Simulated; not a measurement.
# Eu2Pt2Sb2, r2SCAN: a self-consistent calculation at fixed positions

Program: an electronic-structure code (development build), plane waves with its own PAW datasets. The cell is a known structure type with other elements put in, at an estimated volume. It was generated, and needn't be a real material.

## Input

Lengths are in Å, energies in eV and positions fractional. Keys for the starting density, mixing and convergence are left out.

```yaml
crystal:
  lattice:
    - [4.63744544, 0.0, 0.0]
    - [-2.31872323, 4.01615057, 0.0]
    - [0.0, 0.0, 8.3280276]
  atoms:
    - { symbol: Eu, position: [0.0, 0.0, 0.25], spin: 7.0 }
    - { symbol: Eu, position: [0.0, 0.0, 0.75], spin: -7.0 }
    - { symbol: Pt, position: [0.3333, 0.6667, 0.044] }
    - { symbol: Pt, position: [0.6666, 0.3333, 0.544] }
    - { symbol: Sb, position: [0.3333, 0.6667, 0.48] }
    - { symbol: Sb, position: [0.6666, 0.3333, 0.98] }
kpoints:
  mp_grid: { grid: [5, 5, 2], shift: [0.0, 0.0, 0.5] }
magnetization:
  spin_polarized: true
scf:
  occupations: { method: fermi_dirac }
hamiltonian:
  pseudopotentials: { kind: paw }
  xc: r2scan
basis:
  ecutwfc: 500
```

## Result

- Free energy: -55638.7578 eV per cell, -9273.1263 eV per atom (its zero depends on the PAW datasets)
- Energy extrapolated to zero smearing: -55638.6310 eV per cell
- Valence electrons: 100
- k-points at the start of the run: 25
- Spin: collinear
- Total spin moment of the cell: about 0.0 μB

Electrons near each atom are the smooth valence density's integral over a sphere (radii in Å: Eu 1.40, Pt 1.40, Sb 1.40). The spheres may overlap, only waves up to 11 Å⁻¹ are summed, and the values aren't ionic charges. The spin moments are the program's own, from other spheres that don't overlap.

| Atom | Electrons | Spin moment, μB |
|---|---|---|
| Eu 1 | 14.74 | 6.71 |
| Eu 2 | 14.74 | -6.71 |
| Pt 3 | 17.01 | -0.01 |
| Pt 4 | 17.01 | 0.01 |
| Sb 5 | 13.21 | 0.00 |
| Sb 6 | 13.21 | 0.00 |

Long-wave Fourier components of the smooth valence density, as the integral over the cell of the density times exp(-iG·r), in electrons:

| h k l | d, Å | Re | Im |
|---|---|---|---|
| 0 0 2 | 4.164 | 20.5 | -8.97 |
| 0 1 0 | 4.016 | -0.55 | 0.00 |
| 1 -1 0 | 4.016 | -0.56 | -0.01 |
| 1 0 0 | 4.016 | -0.56 | -0.01 |
| 0 1 1 | 3.618 | 8.26 | 3.60 |
| 0 1 -1 | 3.618 | -8.26 | 3.60 |
| 1 -1 1 | 3.618 | 8.26 | 3.60 |
| 1 -1 -1 | 3.618 | -8.26 | 3.59 |
| 1 0 1 | 3.618 | -8.26 | -3.60 |
| 1 0 -1 | 3.618 | 8.26 | -3.59 |
| 0 1 2 | 2.891 | -36.0 | 3.33 |
| 0 1 -2 | 2.891 | -36.0 | -3.33 |
| 1 -1 2 | 2.891 | -36.0 | 3.32 |
| 1 -1 -2 | 2.891 | -36.0 | -3.34 |

This state isn't known to be the ground state.
